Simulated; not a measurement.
# Ba2BiSbO6, PBE: a self-consistent calculation at fixed positions

Program: an electronic-structure code (development build), plane waves with its own PAW datasets. The cell is a slab in vacuum. It was generated, and needn't be a real material.

## Input

Lengths are in Å, energies in eV and positions fractional. Keys for the starting density, mixing and convergence are left out.

```yaml
crystal:
  lattice:
    - [6.13759, 0.0, 0.0]
    - [0.071894, -5.965946, 0.0]
    - [0.0, 0.0, 19.56585204]
  atoms:
    - { symbol: Ba, position: [0.866056, 0.632429, 0.55595268] }
    - { symbol: Ba, position: [0.386288, 0.099904, 0.55186029] }
    - { symbol: Bi, position: [0.937795, 0.118231, 0.43598205] }
    - { symbol: Sb, position: [0.388664, 0.621745, 0.45022446] }
    - { symbol: O, position: [0.581498, 0.32956, 0.44154054] }
    - { symbol: O, position: [0.172401, 0.372553, 0.44232359] }
    - { symbol: O, position: [0.178547, 0.862175, 0.4477592] }
    - { symbol: O, position: [0.614937, 0.80191, 0.43443035] }
    - { symbol: O, position: [0.897731, 0.126852, 0.56556965] }
    - { symbol: O, position: [0.386178, 0.619543, 0.55035182] }
kpoints:
  mp_grid: { grid: [3, 3, 1], shift: [0.5, 0.5, 0.0] }
magnetization:
  spin_polarized: false
scf:
  occupations: { method: cold, width: 0.0359 }
  lower_state_search: "off"
hamiltonian:
  pseudopotentials: { kind: paw }
  xc: pbe
efield:
  axis: 3
  dipole_correction: true
basis:
  ecutwfc: 420
```

## Result

- Free energy: -34185.1101 eV per cell, -3418.5110 eV per atom (its zero depends on the PAW datasets)
- Energy extrapolated to zero smearing: -34185.1101 eV per cell
- Valence electrons: 86
- k-points at the start of the run: 5
- Spin: not polarised

Electrons near each atom are the smooth valence density's integral over a sphere (radii in Å: Ba 1.40, Bi 1.40, Sb 1.40, O 0.95). The spheres may overlap, only waves up to 11 Å⁻¹ are summed, and the values aren't ionic charges.

| Atom | Electrons |
|---|---|
| Ba 1 | 7.30 |
| Ba 2 | 7.33 |
| Bi 3 | 12.68 |
| Sb 4 | 14.08 |
| O 5 | 5.55 |
| O 6 | 5.68 |
| O 7 | 5.75 |
| O 8 | 5.72 |
| O 9 | 5.45 |
| O 10 | 5.65 |

Long-wave Fourier components of the smooth valence density, as its integral over the cell times exp(-iG·r), in electrons:

| h k l | d, Å | Re | Im |
|---|---|---|---|
| 0 0 1 | 19.566 | -79.4 | -8.33 |
| 0 0 2 | 9.783 | 61.2 | 15.2 |
| 0 0 3 | 6.522 | -35.9 | -19.5 |
| 1 0 0 | 6.137 | -2.90 | -6.59 |
| 0 1 0 | 5.966 | -0.36 | 1.79 |
| 1 0 1 | 5.856 | 1.08 | 7.47 |
| 1 0 -1 | 5.856 | 5.15 | 5.79 |
| 0 1 1 | 5.707 | 0.50 | -1.72 |
| 0 1 -1 | 5.707 | 0.97 | -2.29 |
| 1 0 2 | 5.199 | 0.21 | -8.21 |
| 1 0 -2 | 5.199 | -7.46 | -5.08 |
| 0 1 2 | 5.093 | -1.37 | 1.90 |
| 0 1 -2 | 5.093 | -2.00 | 3.19 |
| 0 0 4 | 4.891 | 9.35 | 20.7 |

This state isn't known to be the ground state.
